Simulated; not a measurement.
# Ru2Cl8Be, r2SCAN: a self-consistent calculation at fixed positions

Program: an electronic-structure code (development build), plane waves with its own PAW datasets. The cell is a crystal's, with a point defect. It was generated, and needn't be a real material.

## Input

Lengths are in Å, energies in eV and positions fractional. Keys for the starting density, mixing and convergence are left out.

```yaml
crystal:
  lattice:
    - [-0.007659, 6.698272, -0.00797]
    - [3.876492, -3.358726, 4.371833]
    - [4.223722, 3.349542, -4.385641]
  atoms:
    - { symbol: Ru, position: [0.18931, 0.976235, 0.048801] }
    - { symbol: Ru, position: [0.770774, 0.007956, 0.973166] }
    - { symbol: Cl, position: [0.226174, 0.325896, 0.865616] }
    - { symbol: Cl, position: [0.764391, 0.767999, 0.192388] }
    - { symbol: Cl, position: [0.300853, 0.78515, 0.675031] }
    - { symbol: Cl, position: [0.242024, 0.272399, 0.290887] }
    - { symbol: Cl, position: [0.736009, 0.265405, 0.26344] }
    - { symbol: Cl, position: [0.782367, 0.810405, 0.699814] }
    - { symbol: Cl, position: [0.672178, 0.211175, 0.850496] }
    - { symbol: Cl, position: [0.3132, 0.757224, 0.197124] }
    - { symbol: Be, position: [0.000434, 0.503521, 0.978557] }
kpoints:
  mp_grid: { grid: [4, 3, 3], shift: [0.0, 0.5, 0.5] }
magnetization:
  spin_polarized: false
scf:
  occupations: { method: fermi_dirac }
  lower_state_search: "off"
hamiltonian:
  pseudopotentials: { kind: paw }
  xc: r2scan
basis:
  ecutwfc: 500
```

## Result

- Free energy: -20547.5684 eV per cell, -1867.9608 eV per atom (its zero depends on the PAW datasets)
- Energy extrapolated to zero smearing: -20547.4250 eV per cell
- Valence electrons: 90
- k-points at the start of the run: 19
- Spin: not polarised

Electrons near each atom are the smooth valence density's integral over a sphere (radii in Å: Ru 1.40, Cl 1.28, Be 1.31). The spheres may overlap, only waves up to 11 Å⁻¹ are summed, and the values aren't ionic charges.

| Atom | Electrons |
|---|---|
| Ru 1 | 15.06 |
| Ru 2 | 15.64 |
| Cl 3 | 6.23 |
| Cl 4 | 6.28 |
| Cl 5 | 6.17 |
| Cl 6 | 6.28 |
| Cl 7 | 6.33 |
| Cl 8 | 6.58 |
| Cl 9 | 6.30 |
| Cl 10 | 6.15 |
| Be 11 | 1.50 |

Long-wave Fourier components of the smooth valence density, as its integral over the cell times exp(-iG·r), in electrons:

| h k l | d, Å | Re | Im |
|---|---|---|---|
| 0 0 1 | 6.070 | 32.8 | -4.32 |
| 0 1 0 | 5.820 | 27.6 | 1.58 |
| 1 -1 1 | 5.325 | -4.20 | 0.34 |
| 1 0 0 | 5.312 | 3.56 | 0.68 |
| 1 -1 0 | 5.166 | 2.38 | 5.78 |
| 1 0 1 | 5.154 | 0.59 | 1.15 |
| 0 1 -1 | 4.374 | 22.8 | -3.89 |
| 0 1 1 | 4.046 | 19.0 | -2.35 |
| 1 -1 2 | 3.383 | -6.78 | -0.16 |
| 1 0 -1 | 3.381 | 9.37 | 2.96 |
| 2 -1 1 | 3.349 | -21.2 | -4.62 |
| 1 -2 1 | 3.298 | -4.05 | -5.07 |
| 1 1 0 | 3.289 | 5.73 | 4.72 |
| 1 -1 -1 | 3.263 | 7.94 | 2.74 |

This state isn't known to be the ground state.
